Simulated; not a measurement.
# DyCl2, PBE +U with spin-orbit coupling: a self-consistent calculation at fixed positions

Program: an electronic-structure code (development build), plane waves with its own PAW datasets. The cell is a known structure type with other elements put in, at an estimated volume, with no exact symmetry. It was generated, and needn't be a real material.

## Input

Lengths are in Å, energies in eV and positions fractional. Keys for the starting density, mixing and convergence are left out.

```yaml
crystal:
  lattice:
    - [0.0, 3.3974899, 3.3974899]
    - [3.3974899, 0.0, 3.3974899]
    - [3.3974899, 3.3974899, 0.0]
  atoms:
    - { symbol: Dy, position: [0.986089982, 0.989463258, 0.005189736] }
    - { symbol: Cl, position: [0.234440797, 0.254980566, 0.28750925] }
    - { symbol: Cl, position: [0.755703702, 0.738793327, 0.748193946] }
kpoints:
  mp_grid: { grid: [5, 5, 5], shift: [0.0, 0.0, 0.0] }
magnetization:
  noncollinear: true
  spin_orbit: true
scf:
  occupations: { method: fermi_dirac, width: 0.019 }
hamiltonian:
  pseudopotentials: { kind: paw_fr }
  xc: pbe
  hubbard:
    projectors: all-electron-ortho-atomic
    sites: [{ species: Dy, l: f, u_eff: 4.32 }]
basis:
  ecutwfc: 420
```

## Result

- Free energy: -12779.8911 eV per cell, -4259.9637 eV per atom (its zero depends on the PAW datasets)
- Energy extrapolated to zero smearing: -12779.8911 eV per cell
- Valence electrons: 34
- k-points at the start of the run: 63
- Spin: spinor wavefunctions, with every site's spin moment under 0.01 μB

Electrons near each atom are the smooth valence density's integral over a sphere (radii in Å: Dy 1.40, Cl 1.28). The spheres may overlap, only waves up to 11 Å⁻¹ are summed, and the values aren't ionic charges.

| Atom | Electrons |
|---|---|
| Dy 1 | 17.89 |
| Cl 2 | 6.28 |
| Cl 3 | 6.27 |

Eigenvalues of the Hubbard occupation matrices (spin and orbital together):

- Dy 1 4f: 0.00 0.00 0.01 0.01 1.00 1.00 1.00 1.00 1.00 1.00 1.00 1.00 1.00 1.00

Long-wave Fourier components of the smooth valence density, as the integral over the cell of the density times exp(-iG·r), in electrons:

| h k l | d, Å | Re | Im |
|---|---|---|---|
| 0 0 1 | 3.923 | 13.7 | -0.36 |
| 0 1 0 | 3.923 | 14.4 | 0.98 |
| 1 0 0 | 3.923 | 15.5 | 1.32 |
| 1 1 1 | 3.923 | 15.8 | 1.73 |
| 0 1 1 | 3.397 | 5.67 | 1.24 |
| 1 0 1 | 3.397 | 5.54 | 1.45 |
| 1 1 0 | 3.397 | 5.36 | 1.71 |
| 0 1 -1 | 2.402 | 15.4 | 1.68 |
| 1 0 -1 | 2.402 | 15.3 | 1.95 |
| 1 1 2 | 2.402 | 15.3 | 0.15 |
| 1 2 1 | 2.402 | 15.3 | 1.81 |
| 1 -1 0 | 2.402 | 15.5 | 0.28 |
| 2 1 1 | 2.402 | 15.3 | 2.09 |
| 1 1 -1 | 2.049 | 9.32 | 1.76 |

A later search on this cell and these settings reached a state 925 meV per atom lower, so the state above isn't the ground state. An open f shell has many self-consistent states, and a run often ends in a higher one.
